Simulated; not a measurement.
# CdN3O6Rb, a composed functional: a self-consistent calculation at fixed positions

Program: an electronic-structure code (development build), plane waves with its own PAW datasets. The cell is a slab in vacuum. It was generated, and needn't be a real material.

## Input

Lengths are in Å, energies in eV and positions fractional. Keys for the starting density, mixing and convergence are left out.

```yaml
crystal:
  lattice:
    - [5.283277, 0.0, 0.0]
    - [0.11049, -5.236895, 0.0]
    - [0.0, 0.0, 15.403701]
  atoms:
    - { symbol: Cd, position: [0.042532, 0.031674, 0.223248] }
    - { symbol: "N", position: [0.469337, 0.046971, 0.238347] }
    - { symbol: "N", position: [0.084275, 0.032753, 0.043091] }
    - { symbol: "N", position: [0.03222, 0.449989, 0.250258] }
    - { symbol: O, position: [0.591909, 0.053986, 0.170372] }
    - { symbol: O, position: [0.075657, 0.840207, 0.076424] }
    - { symbol: O, position: [0.836516, 0.588233, 0.245702] }
    - { symbol: O, position: [0.580981, 0.062603, 0.305821] }
    - { symbol: O, position: [0.063822, 0.225391, 0.080851] }
    - { symbol: O, position: [0.261549, 0.587359, 0.24603] }
    - { symbol: Rb, position: [0.560832, 0.544261, 0.062601] }
kpoints:
  mp_grid: { grid: [4, 4, 1], shift: [0.5, 0.0, 0.0] }
magnetization:
  spin_polarized: false
scf:
  occupations: { method: gaussian, width: 0.0152 }
  lower_state_search: "off"
hamiltonian:
  pseudopotentials: { kind: paw }
  xc: { exchange: r2scan, correlation: pbe }
basis:
  ecutwfc: 500
```

## Result

- Free energy: -16100.9069 eV per cell, -1463.7188 eV per atom (its zero depends on the PAW datasets)
- Energy extrapolated to zero smearing: -16100.9069 eV per cell
- Valence electrons: 80
- k-points at the start of the run: 8
- Spin: not polarised

Electrons near each atom are the smooth valence density's integral over a sphere (radii in Å: Cd 1.40, N 1.02, O 0.95, Rb 1.40). The spheres may overlap, only waves up to 11 Å⁻¹ are summed, and the values aren't ionic charges.

| Atom | Electrons |
|---|---|
| Cd 1 | 18.61 |
| N 2 | 6.34 |
| N 3 | 6.90 |
| N 4 | 5.57 |
| O 5 | 6.06 |
| O 6 | 6.30 |
| O 7 | 5.94 |
| O 8 | 6.07 |
| O 9 | 6.22 |
| O 10 | 5.67 |
| Rb 11 | 7.45 |

Long-wave Fourier components of the smooth valence density, as its integral over the cell times exp(-iG·r), in electrons:

| h k l | d, Å | Re | Im |
|---|---|---|---|
| 0 0 1 | 15.404 | 27.8 | -62.1 |
| 0 0 2 | 7.702 | -29.9 | -26.0 |
| 1 0 0 | 5.282 | 17.0 | -5.81 |
| 0 1 0 | 5.237 | 19.3 | -4.01 |
| 0 0 3 | 5.135 | -4.33 | 17.1 |
| 1 0 1 | 4.997 | 5.10 | -17.5 |
| 1 0 -1 | 4.997 | 12.3 | 8.95 |
| 0 1 1 | 4.958 | 1.39 | -17.1 |
| 0 1 -1 | 4.958 | 8.80 | 16.1 |
| 1 0 2 | 4.356 | -10.8 | -9.47 |
| 1 0 -2 | 4.356 | -2.96 | 9.96 |
| 0 1 2 | 4.331 | -12.2 | -4.51 |
| 0 1 -2 | 4.331 | -9.91 | 9.83 |
| 0 0 4 | 3.851 | 25.8 | -6.43 |

This state isn't known to be the ground state.
